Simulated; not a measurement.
# H6O4Li2, PBE: a self-consistent calculation at fixed positions

Program: an electronic-structure code (development build), plane waves with its own PAW datasets. The cell is strained, with displaced atoms. It was generated, and needn't be a real material.

## Input

Lengths are in Å, energies in eV and positions fractional. Keys for the starting density, mixing and convergence are left out.

```yaml
crystal:
  lattice:
    - [3.878074, 4.292398, 0.025099]
    - [3.698669, -4.132323, -0.070605]
    - [1.156239, -0.010627, -2.964924]
  atoms:
    - { symbol: H, position: [0.237488, 0.98759, 0.958256] }
    - { symbol: H, position: [0.993804, 0.776997, 0.996364] }
    - { symbol: H, position: [0.764228, 0.034673, 0.984388] }
    - { symbol: H, position: [0.988198, 0.19664, 0.005878] }
    - { symbol: O, position: [0.208503, 0.775747, 0.017189] }
    - { symbol: O, position: [0.812177, 0.228056, 0.005779] }
    - { symbol: Li, position: [0.34861, 0.649104, 0.504952] }
    - { symbol: Li, position: [0.657125, 0.349878, 0.526222] }
    - { symbol: H, position: [0.230536, 0.230442, 0.379565] }
    - { symbol: H, position: [0.757563, 0.763572, 0.630873] }
    - { symbol: O, position: [0.294523, 0.290026, 0.633045] }
    - { symbol: O, position: [0.703482, 0.716606, 0.411725] }
kpoints:
  mp_grid: { grid: [3, 4, 6], shift: [0.0, 0.5, 0.0] }
magnetization:
  spin_polarized: false
scf:
  occupations: { method: fermi_dirac }
  lower_state_search: "off"
hamiltonian:
  pseudopotentials: { kind: paw }
  xc: pbe
basis:
  ecutwfc: 420
```

## Result

- Free energy: -2777.5083 eV per cell, -231.4590 eV per atom (its zero depends on the PAW datasets)
- Energy extrapolated to zero smearing: -2777.5083 eV per cell
- Valence electrons: 36
- k-points at the start of the run: 36
- Spin: not polarised

Electrons near each atom are the smooth valence density's integral over a sphere (radii in Å: H 0.66, O 0.95, Li 1.40). The spheres may overlap, only waves up to 11 Å⁻¹ are summed, and the values aren't ionic charges.

| Atom | Electrons |
|---|---|
| H 1 | 0.75 |
| H 2 | 0.58 |
| H 3 | 0.78 |
| H 4 | 0.87 |
| O 5 | 5.73 |
| O 6 | 5.86 |
| Li 7 | 3.72 |
| Li 8 | 3.51 |
| H 9 | 0.83 |
| H 10 | 1.22 |
| O 11 | 5.74 |
| O 12 | 5.87 |

Long-wave Fourier components of the smooth valence density, as its integral over the cell times exp(-iG·r), in electrons:

| h k l | d, Å | Re | Im |
|---|---|---|---|
| 1 0 0 | 5.531 | -0.60 | -0.15 |
| 0 1 0 | 5.275 | -1.79 | 0.01 |
| 1 -1 0 | 4.209 | 1.29 | 0.81 |
| 1 1 0 | 3.518 | 4.50 | -0.74 |
| 0 1 1 | 2.976 | 11.7 | -1.48 |
| 1 0 1 | 2.969 | 12.4 | -1.53 |
| 0 0 1 | 2.957 | -0.65 | 0.88 |
| 1 1 1 | 2.838 | 9.21 | -1.27 |
| 2 0 0 | 2.765 | -16.2 | 0.88 |
| 2 -1 0 | 2.650 | -5.99 | 0.47 |
| 0 2 0 | 2.638 | -17.1 | 0.19 |
| 1 -2 0 | 2.564 | -3.67 | 0.05 |
| 1 -1 -1 | 2.447 | -12.4 | -1.06 |
| 1 -1 1 | 2.393 | -11.2 | 1.31 |

This state isn't known to be the ground state.
